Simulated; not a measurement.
# SmO6MoBa2, PBE: a self-consistent calculation at fixed positions

Program: an electronic-structure code (development build), plane waves with its own PAW datasets. The cell is disordered. It was generated, and needn't be a real material.

## Input

Lengths are in Å, energies in eV and positions fractional. Keys for the starting density, mixing and convergence are left out.

```yaml
crystal:
  lattice:
    - [5.20711, -0.177618, 0.374437]
    - [-0.993596, 5.446834, -0.433812]
    - [0.554612, 0.811216, 6.117587]
  atoms:
    - { symbol: Sm, position: [0.516743, 0.110819, 0.14733] }
    - { symbol: O, position: [0.295854, 0.462629, 0.166339] }
    - { symbol: O, position: [0.204275, 0.313851, 0.496332] }
    - { symbol: Mo, position: [0.679373, 0.250943, 0.660544] }
    - { symbol: Ba, position: [0.543677, 0.714409, 0.542339] }
    - { symbol: Ba, position: [0.058081, 0.974836, 0.827617] }
    - { symbol: O, position: [0.9519, 0.507006, 0.954761] }
    - { symbol: O, position: [0.997076, 0.286718, 0.134416] }
    - { symbol: O, position: [0.048929, 0.101333, 0.341945] }
    - { symbol: O, position: [0.107997, 0.578479, 0.369782] }
kpoints:
  mp_grid: { grid: [4, 4, 3], shift: [0.5, 0.5, 0.5] }
magnetization:
  spin_polarized: false
scf:
  occupations: { method: fermi_dirac }
  lower_state_search: "off"
hamiltonian:
  pseudopotentials: { kind: paw }
  xc: pbe
basis:
  ecutwfc: 420
```

## Result

- Free energy: -28481.7969 eV per cell, -2848.1797 eV per atom (its zero depends on the PAW datasets)
- Energy extrapolated to zero smearing: -28481.3398 eV per cell
- Valence electrons: 86
- k-points at the start of the run: 24
- Spin: not polarised

Electrons near each atom are the smooth valence density's integral over a sphere (radii in Å: Sm 1.40, O 0.95, Mo 1.40, Ba 1.40). The spheres may overlap, only waves up to 11 Å⁻¹ are summed, and the values aren't ionic charges.

| Atom | Electrons |
|---|---|
| Sm 1 | 13.75 |
| O 2 | 5.44 |
| O 3 | 5.45 |
| Mo 4 | 12.44 |
| Ba 5 | 7.53 |
| Ba 6 | 7.52 |
| O 7 | 5.45 |
| O 8 | 5.50 |
| O 9 | 5.49 |
| O 10 | 5.41 |

Long-wave Fourier components of the smooth valence density, as its integral over the cell times exp(-iG·r), in electrons:

| h k l | d, Å | Re | Im |
|---|---|---|---|
| 0 0 1 | 6.105 | -2.52 | -8.18 |
| 0 1 0 | 5.407 | 0.33 | -23.9 |
| 1 0 0 | 5.027 | 2.49 | -2.80 |
| 1 0 1 | 4.245 | -10.1 | 0.67 |
| 0 1 1 | 4.200 | -1.45 | -1.49 |
| 1 -1 0 | 4.182 | -10.9 | 4.62 |
| 0 1 -1 | 3.911 | 7.75 | -3.57 |
| 1 0 -1 | 3.596 | 15.7 | 1.41 |
| 1 -1 1 | 3.594 | 1.23 | -6.26 |
| 1 1 0 | 3.326 | -3.99 | 5.87 |
| 1 -1 -1 | 3.323 | -16.3 | -7.14 |
| 1 1 1 | 3.132 | -1.51 | 14.7 |
| 0 0 2 | 3.052 | -1.30 | -11.3 |
| 1 0 2 | 2.827 | 10.2 | 18.4 |

This state isn't known to be the ground state.
